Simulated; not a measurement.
# ReO6Sc2Ca, revPBE0: a self-consistent calculation at fixed positions

Program: an electronic-structure code (development build), plane waves with its own PAW datasets. The cell is a known structure type with other elements put in, then strained and with its atoms displaced. It was generated, and needn't be a real material.

## Input

Lengths are in Å, energies in eV and positions fractional. Keys for the starting density, mixing and convergence are left out.

```yaml
crystal:
  lattice:
    - [-0.077954, 3.898305, 3.727167]
    - [3.830208, -0.117814, 3.767028]
    - [3.750653, 3.85861, -0.038259]
  atoms:
    - { symbol: Re, position: [0.003361, 0.008453, 0.997446] }
    - { symbol: O, position: [0.766094, 0.229331, 0.236433] }
    - { symbol: O, position: [0.251116, 0.747989, 0.214459] }
    - { symbol: O, position: [0.236229, 0.747762, 0.766993] }
    - { symbol: O, position: [0.749322, 0.253366, 0.764937] }
    - { symbol: O, position: [0.228872, 0.240781, 0.766569] }
    - { symbol: O, position: [0.760925, 0.767823, 0.246926] }
    - { symbol: Sc, position: [0.239561, 0.253995, 0.240924] }
    - { symbol: Sc, position: [0.741937, 0.745404, 0.742817] }
    - { symbol: Ca, position: [0.509241, 0.491611, 0.50922] }
kpoints:
  mp_grid: { grid: [2, 2, 2], shift: [0, 0, 0] }
magnetization:
  spin_polarized: false
scf:
  occupations: { method: fermi_dirac }
hamiltonian:
  pseudopotentials: { kind: paw }
  xc: revpbe0
total_charge: 2
basis:
  ecutwfc: 420
```

## Result

The hybrid ran on the mesh above. Its free energy and density were then corrected to a 4×4×4 mesh, by adding the change that a revPBE run showed between the two meshes.

- Free energy: -20408.0386 eV per cell, -2040.8039 eV per atom (its zero depends on the PAW datasets)
- Valence electrons: 81
- k-points at the start of the run: 8
- Spin: not polarised

Electrons near each atom are the smooth valence density's integral over a sphere (radii in Å: Re 1.40, O 0.95, Sc 1.40, Ca 1.40). The spheres may overlap, only waves up to 11 Å⁻¹ are summed, and the values aren't ionic charges.

| Atom | Electrons |
|---|---|
| Re 1 | 15.78 |
| O 2 | 5.87 |
| O 3 | 5.77 |
| O 4 | 5.79 |
| O 5 | 5.78 |
| O 6 | 5.92 |
| O 7 | 5.84 |
| Sc 8 | 8.77 |
| Sc 9 | 8.77 |
| Ca 10 | 9.83 |

Long-wave Fourier components of the smooth valence density, as its integral over the cell times exp(-iG·r), in electrons:

| h k l | d, Å | Re | Im |
|---|---|---|---|
| 0 1 0 | 4.526 | 4.16 | -0.87 |
| 1 0 0 | 4.464 | 5.38 | 0.25 |
| 0 0 1 | 4.406 | 6.69 | 0.67 |
| 1 1 1 | 4.348 | 7.15 | 0.06 |
| 1 0 1 | 3.934 | 12.7 | -3.44 |
| 0 1 1 | 3.827 | 12.4 | -1.91 |
| 1 1 0 | 3.766 | 12.6 | -1.08 |
| 1 -1 0 | 2.801 | 15.7 | 1.47 |
| 0 1 -1 | 2.748 | 15.4 | 0.67 |
| 2 1 1 | 2.693 | 15.1 | 0.68 |
| 1 1 2 | 2.689 | 15.3 | -1.12 |
| 1 0 -1 | 2.684 | 15.0 | -1.40 |
| 1 2 1 | 2.684 | 14.9 | 0.36 |
| 1 -1 1 | 2.397 | 1.66 | 1.01 |

This state isn't known to be the ground state.
